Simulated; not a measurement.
# Ni4Y2, a composed functional: a self-consistent calculation at fixed positions

Program: an electronic-structure code (development build), plane waves with its own PAW datasets. The cell is a slab in vacuum. It was generated, and needn't be a real material.

## Input

Lengths are in Å, energies in eV and positions fractional. Keys for the starting density, mixing and convergence are left out.

```yaml
crystal:
  lattice:
    - [5.153625, 0.0, 0.0]
    - [2.577321, -4.589205, 0.0]
    - [0.0, 0.0, 14.599078]
  atoms:
    - { symbol: Ni, position: [0.88418, 0.901649, 0.243538] }
    - { symbol: Ni, position: [0.745858, 0.743584, 0.094855] }
    - { symbol: Ni, position: [0.387136, 0.930011, 0.229181] }
    - { symbol: Ni, position: [0.912357, 0.418265, 0.238503] }
    - { symbol: "Y", position: [0.054199, 0.030024, 0.046823] }
    - { symbol: "Y", position: [0.359948, 0.396207, 0.120084] }
kpoints:
  mp_grid: { grid: [4, 4, 1], shift: [0.0, 0.5, 0.0] }
magnetization:
  spin_polarized: false
scf:
  occupations: { method: methfessel_paxton, width: 0.1106 }
  lower_state_search: "off"
hamiltonian:
  pseudopotentials: { kind: paw }
  xc: { exchange: { rpw86: 0.64, slater: 0.36 }, correlation: vwn5 }
basis:
  ecutwfc: 420
```

## Result

- Free energy: -31139.5489 eV per cell, -5189.9248 eV per atom (its zero depends on the PAW datasets)
- Energy extrapolated to zero smearing: -31139.5487 eV per cell
- Valence electrons: 94
- k-points at the start of the run: 8
- Spin: not polarised

Electrons near each atom are the smooth valence density's integral over a sphere (radii in Å: Ni 1.38, Y 1.40). The spheres may overlap, only waves up to 11 Å⁻¹ are summed, and the values aren't ionic charges.

| Atom | Electrons |
|---|---|
| Ni 1 | 17.35 |
| Ni 2 | 17.52 |
| Ni 3 | 17.41 |
| Ni 4 | 17.35 |
| Y 5 | 8.86 |
| Y 6 | 8.91 |

Long-wave Fourier components of the smooth valence density, as its integral over the cell times exp(-iG·r), in electrons:

| h k l | d, Å | Re | Im |
|---|---|---|---|
| 0 0 1 | 14.599 | 36.7 | -73.4 |
| 0 0 2 | 7.300 | -35.7 | -38.8 |
| 0 0 3 | 4.866 | -15.2 | 18.4 |
| 0 1 0 | 4.589 | 14.1 | 18.1 |
| 1 1 0 | 4.494 | -19.8 | -10.0 |
| 1 0 0 | 4.494 | 15.0 | 16.1 |
| 0 1 1 | 4.378 | 16.7 | -1.76 |
| 0 1 -1 | 4.378 | -9.84 | 20.2 |
| 1 1 1 | 4.295 | -17.3 | 15.8 |
| 1 1 -1 | 4.295 | 1.02 | -18.3 |
| 1 0 1 | 4.295 | 15.2 | -5.44 |
| 1 0 -1 | 4.295 | -9.84 | 18.1 |
| 0 1 2 | 3.885 | 2.97 | -3.72 |
| 0 1 -2 | 3.885 | -18.2 | -2.53 |

This state isn't known to be the ground state.
